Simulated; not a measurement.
# Te2Ag2Ba, r2SCAN: a self-consistent calculation at fixed positions

Program: an electronic-structure code (development build), plane waves with its own PAW datasets. The cell is a known structure type with other elements put in, at an estimated volume. It was generated, and needn't be a real material.

## Input

Lengths are in Å, energies in eV and positions fractional. Keys for the starting density, mixing and convergence are left out.

```yaml
crystal:
  lattice:
    - [0.0, 4.984454, 0.0]
    - [4.984454, 0.0, 0.0]
    - [2.492227, 2.492227, -5.81701]
  atoms:
    - { symbol: Te, position: [0.38, 0.38, 0.24] }
    - { symbol: Te, position: [0.62, 0.62, 0.76] }
    - { symbol: Ag, position: [0.75, 0.25, 0.5] }
    - { symbol: Ag, position: [0.25, 0.75, 0.5] }
    - { symbol: Ba, position: [0.0, 0.0, 0.0] }
kpoints:
  mp_grid: { grid: [4, 4, 3], shift: [0.5, 0.5, 0.0] }
magnetization:
  spin_polarized: false
scf:
  occupations: { method: gaussian, width: 0.0204 }
  lower_state_search: "off"
hamiltonian:
  pseudopotentials: { kind: paw }
  xc: r2scan
basis:
  ecutwfc: 500
```

## Result

- Free energy: -35164.6720 eV per cell, -7032.9344 eV per atom (its zero depends on the PAW datasets)
- Energy extrapolated to zero smearing: -35164.6714 eV per cell
- Valence electrons: 80
- k-points at the start of the run: 16
- Spin: not polarised

Electrons near each atom are the smooth valence density's integral over a sphere (radii in Å: Te 1.40, Ag 1.40, Ba 1.40). The spheres may overlap, only waves up to 11 Å⁻¹ are summed, and the values aren't ionic charges.

| Atom | Electrons |
|---|---|
| Te 1 | 14.20 |
| Te 2 | 14.20 |
| Ag 3 | 18.01 |
| Ag 4 | 18.01 |
| Ba 5 | 7.31 |

Long-wave Fourier components of the smooth valence density, as its integral over the cell times exp(-iG·r), in electrons:

| h k l | d, Å | Re | Im |
|---|---|---|---|
| 0 0 1 | 5.817 | -25.0 | 0.00 |
| 0 1 0 | 4.582 | -12.3 | 0.00 |
| 0 1 1 | 4.582 | -12.3 | 0.00 |
| 1 0 0 | 4.582 | -12.3 | 0.00 |
| 1 0 1 | 4.582 | -12.3 | 0.00 |
| 1 1 1 | 3.525 | -2.32 | 0.00 |
| 1 -1 0 | 3.525 | -2.32 | 0.00 |
| 0 1 2 | 3.061 | 15.6 | 0.00 |
| 0 1 -1 | 3.061 | 15.6 | 0.00 |
| 1 0 2 | 3.061 | 15.6 | 0.00 |
| 1 0 -1 | 3.061 | 15.6 | 0.00 |
| 1 1 0 | 3.014 | 30.0 | 0.00 |
| 1 1 2 | 3.014 | 30.0 | 0.00 |
| 1 -1 1 | 3.014 | 30.0 | 0.00 |

This state isn't known to be the ground state.
